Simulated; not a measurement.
# In3La, LDA: a self-consistent calculation at fixed positions

Program: an electronic-structure code (development build), plane waves with its own PAW datasets. The cell is a known structure type with other elements put in, at an estimated volume, with no exact symmetry. It was generated, and needn't be a real material.

## Input

Lengths are in Å, energies in eV and positions fractional. Keys for the starting density, mixing and convergence are left out.

```yaml
crystal:
  lattice:
    - [4.58690168, -0.02562794, -0.02179221]
    - [-0.02562794, 4.6176865, -0.04807578]
    - [-0.02179221, -0.04807578, 4.63210339]
  atoms:
    - { symbol: In, position: [0.972186, 0.514479, 0.436432] }
    - { symbol: In, position: [0.503305, 0.987977, 0.547316] }
    - { symbol: In, position: [0.481594, 0.455157, 0.014711] }
    - { symbol: La, position: [0.969347, 0.997581, 0.044876] }
kpoints:
  mp_grid: { grid: [4, 4, 4], shift: [0.5, 0.0, 0.5] }
magnetization:
  spin_polarized: false
scf:
  occupations: { method: fermi_dirac }
  lower_state_search: "off"
hamiltonian:
  pseudopotentials: { kind: paw }
  xc: lda
basis:
  ecutwfc: 420
```

## Result

- Free energy: -22449.1226 eV per cell, -5612.2807 eV per atom (its zero depends on the PAW datasets)
- Energy extrapolated to zero smearing: -22449.0933 eV per cell
- Valence electrons: 50
- k-points at the start of the run: 32
- Spin: not polarised

Electrons near each atom are the smooth valence density's integral over a sphere (radii in Å: In 1.40, La 1.40). The spheres may overlap, only waves up to 11 Å⁻¹ are summed, and the values aren't ionic charges.

| Atom | Electrons |
|---|---|
| In 1 | 11.61 |
| In 2 | 11.56 |
| In 3 | 11.58 |
| La 4 | 8.40 |

Long-wave Fourier components of the smooth valence density, as its integral over the cell times exp(-iG·r), in electrons:

| h k l | d, Å | Re | Im |
|---|---|---|---|
| 0 0 1 | 4.631 | -2.22 | -3.85 |
| 0 1 0 | 4.617 | -2.70 | -1.03 |
| 1 0 0 | 4.587 | -3.36 | 2.12 |
| 0 1 -1 | 3.304 | -3.61 | -8.48 |
| 1 0 -1 | 3.275 | -4.02 | 4.48 |
| 1 -1 0 | 3.272 | -3.43 | -1.88 |
| 1 0 1 | 3.243 | -2.71 | -7.52 |
| 0 1 1 | 3.236 | -3.81 | 1.50 |
| 1 1 0 | 3.236 | -4.27 | 2.94 |
| 1 -1 1 | 2.683 | 21.3 | -0.48 |
| 1 1 -1 | 2.679 | 21.5 | 4.89 |
| 1 -1 -1 | 2.663 | 22.7 | 1.32 |
| 1 1 1 | 2.626 | 21.6 | 3.25 |
| 0 0 2 | 2.316 | 16.3 | -1.36 |

This state isn't known to be the ground state.
